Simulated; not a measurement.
# O8Fe4Mn2, PBE +U: a self-consistent calculation at fixed positions

Program: an electronic-structure code (development build), plane waves with its own PAW datasets. The cell matches entry 1528316 of the Crystallography Open Database, at 0.990 times its volume per atom.

## Input

Lengths are in Å, energies in eV and positions fractional. Keys for the starting density, mixing and convergence are left out.

```yaml
crystal:
  lattice:
    - [0.0, 4.23438364, 4.23438364]
    - [4.23438364, 0.0, 4.23438364]
    - [4.23438364, 4.23438364, 0.0]
  atoms:
    - { symbol: O, position: [0.2639, 0.2639, 0.2639], spin: 0.0 }
    - { symbol: O, position: [0.2917, 0.7361, 0.7361], spin: 0.0 }
    - { symbol: O, position: [0.2639, 0.2639, 0.7083], spin: 0.0 }
    - { symbol: O, position: [0.7361, 0.2917, 0.7361], spin: 0.0 }
    - { symbol: O, position: [0.7083, 0.2639, 0.2639], spin: 0.0 }
    - { symbol: O, position: [0.7361, 0.7361, 0.7361], spin: 0.0 }
    - { symbol: O, position: [0.2639, 0.7083, 0.2639], spin: 0.0 }
    - { symbol: O, position: [0.7361, 0.7361, 0.2917], spin: 0.0 }
    - { symbol: Fe, position: [0.5, 0.5, 0.5], spin: 4.0 }
    - { symbol: Fe, position: [0.0, 0.5, 0.5], spin: 4.0 }
    - { symbol: Fe, position: [0.5, 0.5, 0.0], spin: 4.0 }
    - { symbol: Fe, position: [0.5, 0.0, 0.5], spin: 4.0 }
    - { symbol: Mn, position: [0.125, 0.125, 0.125], spin: 4.5 }
    - { symbol: Mn, position: [0.875, 0.875, 0.875], spin: 4.5 }
kpoints:
  mp_grid: { grid: [4, 4, 4], shift: [0.0, 0.0, 0.0] }
magnetization:
  spin_polarized: true
scf:
  occupations: { method: fermi_dirac, width: 0.0394 }
hamiltonian:
  pseudopotentials: { kind: paw }
  xc: pbe
  hubbard:
    projectors: all-electron-ortho-atomic
    sites:
      - { species: Fe, l: d, u_eff: 2.68 }
      - { species: Mn, l: d, u_eff: 6.21 }
total_charge: 1
basis:
  ecutwfc: 420
```

## Result

- Free energy: -30260.6498 eV per cell, -2161.4750 eV per atom (its zero depends on the PAW datasets)
- Energy extrapolated to zero smearing: -30260.6332 eV per cell
- Valence electrons: 141
- k-points at the start of the run: 8
- Spin: collinear
- Total spin moment of the cell: about 9.0 μB

Electrons near each atom are the smooth valence density's integral over a sphere (radii in Å: O 0.95, Fe 1.40, Mn 1.40). The spheres may overlap, only waves up to 11 Å⁻¹ are summed, and the values aren't ionic charges. The spin moments are the program's own, from other spheres that don't overlap.

| Atom | Electrons | Spin moment, μB |
|---|---|---|
| O 1 | 5.72 | 0.23 |
| O 2 | 5.72 | 0.23 |
| O 3 | 5.72 | 0.23 |
| O 4 | 5.72 | 0.23 |
| O 5 | 5.72 | 0.23 |
| O 6 | 5.72 | 0.23 |
| O 7 | 5.72 | 0.23 |
| O 8 | 5.72 | 0.23 |
| Fe 9 | 15.88 | 3.79 |
| Fe 10 | 15.88 | 3.79 |
| Fe 11 | 15.88 | 3.79 |
| Fe 12 | 15.88 | 3.79 |
| Mn 13 | 14.27 | -4.03 |
| Mn 14 | 14.27 | -4.03 |

Long-wave Fourier components of the smooth valence density, as its integral over the cell times exp(-iG·r), in electrons:

| h k l | d, Å | Re | Im |
|---|---|---|---|
| 0 0 1 | 4.889 | -15.0 | 0.00 |
| 0 1 0 | 4.889 | -15.0 | 0.00 |
| 1 0 0 | 4.889 | -15.0 | 0.00 |
| 1 1 1 | 4.889 | 15.0 | 0.00 |
| 0 1 -1 | 2.994 | 21.7 | 0.00 |
| 1 0 -1 | 2.994 | 21.7 | 0.00 |
| 1 1 2 | 2.994 | -21.7 | 0.00 |
| 1 -1 0 | 2.994 | 21.7 | 0.00 |
| 1 2 1 | 2.994 | -21.7 | 0.00 |
| 2 1 1 | 2.994 | -21.7 | 0.00 |
| 0 1 2 | 2.553 | -31.9 | 0.00 |
| 0 2 1 | 2.553 | -31.9 | 0.00 |
| 1 0 2 | 2.553 | -31.9 | 0.00 |
| 1 1 -1 | 2.553 | 31.9 | 0.00 |

This state isn't known to be the ground state.
